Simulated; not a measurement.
# GeOsGa6, PBE: a self-consistent calculation at fixed positions

Program: an electronic-structure code (development build), plane waves with its own PAW datasets. The cell is a known structure type with other elements put in, at an estimated volume. It was generated, and needn't be a real material.

## Input

Lengths are in Å, energies in eV and positions fractional. Keys for the starting density, mixing and convergence are left out.

```yaml
crystal:
  lattice:
    - [5.159033, 0.0, 0.0]
    - [-0.719787, 5.108575, 0.0]
    - [-0.719787, -0.828308, 5.040973]
  atoms:
    - { symbol: Ge, position: [0.0, 0.0, 0.0] }
    - { symbol: Os, position: [0.5, 0.5, 0.5] }
    - { symbol: Ga, position: [0.741, 0.741, 0.086] }
    - { symbol: Ga, position: [0.086, 0.741, 0.741] }
    - { symbol: Ga, position: [0.741, 0.086, 0.741] }
    - { symbol: Ga, position: [0.259, 0.259, 0.914] }
    - { symbol: Ga, position: [0.259, 0.914, 0.259] }
    - { symbol: Ga, position: [0.914, 0.259, 0.259] }
kpoints:
  mp_grid: { grid: [4, 4, 4], shift: [0.5, 0.5, 0.5] }
magnetization:
  spin_polarized: false
scf:
  occupations: { method: cold, width: 0.2844 }
  lower_state_search: "off"
hamiltonian:
  pseudopotentials: { kind: paw }
  xc: pbe
basis:
  ecutwfc: 420
```

## Result

- Free energy: -38356.0833 eV per cell, -4794.5104 eV per atom (its zero depends on the PAW datasets)
- Energy extrapolated to zero smearing: -38356.0762 eV per cell
- Valence electrons: 108
- k-points at the start of the run: 10
- Spin: not polarised

Electrons near each atom are the smooth valence density's integral over a sphere (radii in Å: Ge 1.40, Os 1.40, Ga 1.40). The spheres may overlap, only waves up to 11 Å⁻¹ are summed, and the values aren't ionic charges.

| Atom | Electrons |
|---|---|
| Ge 1 | 16.71 |
| Os 2 | 14.42 |
| Ga 3 | 12.67 |
| Ga 4 | 12.67 |
| Ga 5 | 12.67 |
| Ga 6 | 12.67 |
| Ga 7 | 12.67 |
| Ga 8 | 12.67 |

Long-wave Fourier components of the smooth valence density, as its integral over the cell times exp(-iG·r), in electrons:

| h k l | d, Å | Re | Im |
|---|---|---|---|
| 0 0 1 | 5.041 | 15.7 | 0.00 |
| 1 0 0 | 5.041 | 15.7 | 0.00 |
| 0 1 0 | 5.041 | 15.7 | 0.00 |
| 0 1 -1 | 3.894 | 19.9 | 0.00 |
| 1 0 -1 | 3.894 | 19.9 | 0.00 |
| 1 -1 0 | 3.894 | 19.9 | 0.00 |
| 1 0 1 | 3.307 | 19.0 | 0.00 |
| 1 1 0 | 3.307 | 19.0 | 0.00 |
| 0 1 1 | 3.307 | 19.0 | 0.00 |
| 1 1 -1 | 3.082 | 17.5 | 0.00 |
| 1 -1 1 | 3.082 | 17.5 | 0.00 |
| 1 -1 -1 | 3.082 | 17.5 | 0.00 |
| 1 1 1 | 2.529 | -43.1 | 0.00 |
| 0 0 2 | 2.521 | -8.69 | 0.00 |

This state isn't known to be the ground state.
